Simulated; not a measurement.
# Ga4Ba, a composed functional: a self-consistent calculation at fixed positions

Program: an electronic-structure code (development build), plane waves with its own PAW datasets. The cell is strained, with displaced atoms. It was generated, and needn't be a real material.

## Input

Lengths are in Å, energies in eV and positions fractional. Keys for the starting density, mixing and convergence are left out.

```yaml
crystal:
  lattice:
    - [0.016455, 4.57024, 0.008147]
    - [4.569805, 0.016455, -0.013278]
    - [2.308869, 2.283691, -5.440084]
  atoms:
    - { symbol: Ga, position: [0.72382, 0.291387, 0.57675] }
    - { symbol: Ga, position: [0.30975, 0.752245, 0.501296] }
    - { symbol: Ga, position: [0.541672, 0.409955, 0.227878] }
    - { symbol: Ga, position: [0.616967, 0.588626, 0.741251] }
    - { symbol: Ba, position: [0.054114, 0.997079, 0.008177] }
kpoints:
  mp_grid: { grid: [3, 3, 2], shift: [0, 0, 0] }
magnetization:
  spin_polarized: false
scf:
  occupations: { method: fermi_dirac }
hamiltonian:
  pseudopotentials: { kind: paw }
  xc:
    exchange: pbe
    correlation: pbe
    exx: { coeff: 0.437, omega: 0.301 }
basis:
  ecutwfc: 420
```

## Result

The hybrid ran on the mesh above. Its free energy and density were then corrected to a 4×4×4 mesh, by adding the change that a PBE run showed between the two meshes.

- Free energy: -21092.7719 eV per cell, -4218.5544 eV per atom (its zero depends on the PAW datasets)
- Valence electrons: 62
- k-points at the start of the run: 10
- Spin: not polarised

Electrons near each atom are the smooth valence density's integral over a sphere (radii in Å: Ga 1.40, Ba 1.40). The spheres may overlap, only waves up to 11 Å⁻¹ are summed, and the values aren't ionic charges.

| Atom | Electrons |
|---|---|
| Ga 1 | 12.41 |
| Ga 2 | 11.96 |
| Ga 3 | 11.96 |
| Ga 4 | 12.51 |
| Ba 5 | 7.41 |

Long-wave Fourier components of the smooth valence density, as the integral over the cell of the density times exp(-iG·r), in electrons:

| h k l | d, Å | Re | Im |
|---|---|---|---|
| 0 0 1 | 5.437 | -13.7 | 5.11 |
| 0 1 1 | 4.222 | 0.47 | -4.22 |
| 1 0 0 | 4.219 | -18.6 | 8.64 |
| 1 0 1 | 4.208 | 0.33 | -0.06 |
| 0 1 0 | 4.204 | -15.1 | 0.38 |
| 1 1 1 | 3.243 | -0.12 | 2.05 |
| 1 -1 0 | 3.220 | 1.75 | -10.5 |
| 0 1 2 | 2.848 | 8.90 | 8.41 |
| 1 0 -1 | 2.845 | 14.2 | -1.55 |
| 1 0 2 | 2.835 | 21.6 | -8.31 |
| 0 1 -1 | 2.832 | 9.72 | -0.78 |
| 1 1 2 | 2.787 | 4.29 | -8.96 |
| 1 1 0 | 2.783 | 30.2 | -10.9 |
| 1 -1 -1 | 2.779 | 21.4 | -0.56 |

This state isn't known to be the ground state.
